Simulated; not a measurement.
# NH3, r2SCAN: a self-consistent calculation at fixed positions

Program: an electronic-structure code (development build), plane waves with its own PAW datasets. The system is an isolated atom, molecule or cluster in a periodic box.

## Input

Lengths are in Å, energies in eV and positions fractional. Keys for the starting density, mixing and convergence are left out.

```yaml
crystal:
  lattice:
    - [8.191005, 0.0, 0.0]
    - [0.0, 8.854067, 0.0]
    - [0.0, 0.0, 8.603981]
  atoms:
    - { symbol: "N", position: [0.55192057, 0.519626011, 0.515245013] }
    - { symbol: H, position: [0.444451418, 0.523305842, 0.57688144] }
    - { symbol: H, position: [0.555548582, 0.411167448, 0.473669621] }
    - { symbol: H, position: [0.537389142, 0.588832552, 0.42311856] }
kpoints:
  mp_grid: { grid: [1, 1, 1], shift: [0.0, 0.0, 0.0] }
magnetization:
  spin_polarized: false
scf:
  occupations: { method: fermi_dirac }
  lower_state_search: "off"
hamiltonian:
  pseudopotentials: { kind: paw }
  xc: r2scan
basis:
  ecutwfc: 500
```

## Result

- Free energy: -433.6450 eV per cell, -108.4112 eV per atom (its zero depends on the PAW datasets)
- Energy extrapolated to zero smearing: -433.6450 eV per cell
- Valence electrons: 8
- k-points at the start of the run: 1
- Spin: not polarised

Electrons near each atom are the smooth valence density's integral over a sphere (radii in Å: N 1.02, H 0.66). The spheres may overlap, only waves up to 11 Å⁻¹ are summed, and the values aren't ionic charges.

| Atom | Electrons |
|---|---|
| N 1 | 5.44 |
| H 2 | 0.95 |
| H 3 | 0.95 |
| H 4 | 0.98 |

Long-wave Fourier components of the smooth valence density, as its integral over the cell times exp(-iG·r), in electrons:

| h k l | d, Å | Re | Im |
|---|---|---|---|
| 0 1 0 | 8.854 | -7.33 | 0.77 |
| 0 0 1 | 8.604 | -7.36 | 0.41 |
| 1 0 0 | 8.191 | -7.09 | 1.89 |
| 0 1 1 | 6.170 | 6.73 | -1.12 |
| 0 1 -1 | 6.170 | 6.77 | -0.24 |
| 1 1 0 | 6.013 | 6.36 | -2.41 |
| 1 -1 0 | 6.013 | 6.65 | -1.03 |
| 1 0 1 | 5.933 | 6.53 | -2.11 |
| 1 0 -1 | 5.933 | 6.53 | -1.44 |
| 1 1 1 | 4.928 | -5.85 | 2.59 |
| 1 1 -1 | 4.928 | -5.88 | 1.86 |
| 1 -1 1 | 4.928 | -6.14 | 1.38 |
| 1 -1 -1 | 4.928 | -6.13 | 0.65 |
| 0 2 0 | 4.427 | 5.67 | -1.31 |

This state isn't known to be the ground state.
